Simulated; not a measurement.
# Zn2Li2, PBE: a self-consistent calculation at fixed positions

Program: an electronic-structure code (development build), plane waves with its own PAW datasets. The cell matches entry 1522318 of the Crystallography Open Database, at 1.035 times its volume per atom.

## Input

Lengths are in Å, energies in eV and positions fractional. Keys for the starting density, mixing and convergence are left out.

```yaml
crystal:
  lattice:
    - [0.0, 3.152625, 3.152625]
    - [3.152625, 0.0, 3.152625]
    - [3.152625, 3.152625, 0.0]
  atoms:
    - { symbol: Zn, position: [0.5, 0.5, 0.5] }
    - { symbol: Zn, position: [0.75, 0.75, 0.75] }
    - { symbol: Li, position: [0.0, 0.0, 0.0] }
    - { symbol: Li, position: [0.25, 0.25, 0.25] }
kpoints:
  mp_grid: { grid: [5, 5, 5], shift: [0.0, 0.0, 0.0] }
magnetization:
  spin_polarized: false
scf:
  occupations: { method: fermi_dirac, width: 0.052 }
  lower_state_search: "off"
hamiltonian:
  pseudopotentials: { kind: paw }
  xc: pbe
basis:
  ecutwfc: 420
```

## Result

- Free energy: -7048.2739 eV per cell, -1762.0685 eV per atom (its zero depends on the PAW datasets)
- Energy extrapolated to zero smearing: -7048.2654 eV per cell
- Valence electrons: 30
- k-points at the start of the run: 10
- Spin: not polarised

Electrons near each atom are the smooth valence density's integral over a sphere (radii in Å: Zn 1.40, Li 1.40). The spheres may overlap, only waves up to 11 Å⁻¹ are summed, and the values aren't ionic charges.

| Atom | Electrons |
|---|---|
| Zn 1 | 11.18 |
| Zn 2 | 11.18 |
| Li 3 | 2.79 |
| Li 4 | 2.79 |

Long-wave Fourier components of the smooth valence density, as its integral over the cell times exp(-iG·r), in electrons:

| h k l | d, Å | Re | Im |
|---|---|---|---|
| 0 0 1 | 3.640 | -7.23 | 7.23 |
| 0 1 0 | 3.640 | -7.23 | 7.23 |
| 1 0 0 | 3.640 | -7.23 | 7.23 |
| 1 1 1 | 3.640 | -7.23 | -7.23 |
| 1 2 1 | 2.229 | 16.9 | 0.00 |
| 2 1 1 | 2.229 | 16.9 | 0.00 |
| 0 1 -1 | 2.229 | 16.9 | 0.00 |
| 1 0 -1 | 2.229 | 16.9 | 0.00 |
| 1 1 2 | 2.229 | 16.9 | 0.00 |
| 1 -1 0 | 2.229 | 16.9 | 0.00 |
| 0 1 2 | 1.901 | -4.63 | -4.63 |
| 0 2 1 | 1.901 | -4.63 | -4.63 |
| 1 0 2 | 1.901 | -4.63 | -4.63 |
| 1 1 -1 | 1.901 | -4.63 | 4.63 |

This state isn't known to be the ground state.
